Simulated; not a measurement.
# RhF6O2, a composed functional: a self-consistent calculation at fixed positions

Program: an electronic-structure code (development build), plane waves with its own PAW datasets. The cell is strained, with displaced atoms. It was generated, and needn't be a real material.

## Input

Lengths are in Å, energies in eV and positions fractional. Keys for the starting density, mixing and convergence are left out.

```yaml
crystal:
  lattice:
    - [4.729561, -0.021288, -0.018446]
    - [0.988635, 4.669214, -0.007823]
    - [0.006147, 0.950305, 4.637656]
  atoms:
    - { symbol: Rh, position: [0.005646, 0.001738, 0.010253] }
    - { symbol: F, position: [0.096214, 0.232277, 0.685161] }
    - { symbol: F, position: [0.903938, 0.775221, 0.307158] }
    - { symbol: O, position: [0.543421, 0.577095, 0.561418] }
    - { symbol: O, position: [0.457792, 0.42412, 0.445351] }
    - { symbol: F, position: [0.224477, 0.68451, 0.892438] }
    - { symbol: F, position: [0.777769, 0.314238, 0.091505] }
    - { symbol: F, position: [0.29874, 0.054599, 0.189879] }
    - { symbol: F, position: [0.709631, 0.93635, 0.809723] }
kpoints:
  mp_grid: { grid: [4, 4, 4], shift: [0.5, 0.0, 0.0] }
magnetization:
  spin_polarized: false
scf:
  occupations: { method: fermi_dirac, width: 0.0138 }
  lower_state_search: "off"
hamiltonian:
  pseudopotentials: { kind: paw }
  xc: { exchange: r2scan, correlation: pbesol }
basis:
  ecutwfc: 500
```

## Result

- Free energy: -12415.5531 eV per cell, -1379.5059 eV per atom (its zero depends on the PAW datasets)
- Energy extrapolated to zero smearing: -12415.5472 eV per cell
- Valence electrons: 71
- k-points at the start of the run: 32
- Spin: not polarised

Electrons near each atom are the smooth valence density's integral over a sphere (radii in Å: Rh 1.40, F 0.96, O 0.95). The spheres may overlap, only waves up to 11 Å⁻¹ are summed, and the values aren't ionic charges.

| Atom | Electrons |
|---|---|
| Rh 1 | 18.78 |
| F 2 | 6.75 |
| F 3 | 6.82 |
| O 4 | 6.06 |
| O 5 | 6.07 |
| F 6 | 6.74 |
| F 7 | 6.78 |
| F 8 | 6.83 |
| F 9 | 6.76 |

Long-wave Fourier components of the smooth valence density, as its integral over the cell times exp(-iG·r), in electrons:

| h k l | d, Å | Re | Im |
|---|---|---|---|
| 0 0 1 | 4.638 | 14.1 | -0.17 |
| 1 0 0 | 4.627 | 12.6 | -0.35 |
| 0 1 0 | 4.579 | 12.8 | 0.17 |
| 1 1 0 | 3.656 | 15.8 | -0.49 |
| 0 1 1 | 3.643 | 17.8 | -1.52 |
| 1 0 -1 | 3.352 | 14.3 | 0.74 |
| 1 0 1 | 3.205 | 16.9 | -0.55 |
| 1 1 1 | 3.062 | 11.2 | -0.91 |
| 0 1 -1 | 2.975 | 17.5 | 1.28 |
| 1 -1 0 | 2.962 | 15.9 | 0.01 |
| 1 1 -1 | 2.712 | 11.1 | -0.11 |
| 1 -1 -1 | 2.697 | 10.6 | 0.11 |
| 1 -1 1 | 2.335 | -23.9 | -0.89 |
| 0 0 2 | 2.319 | 2.55 | -1.29 |

This state isn't known to be the ground state.
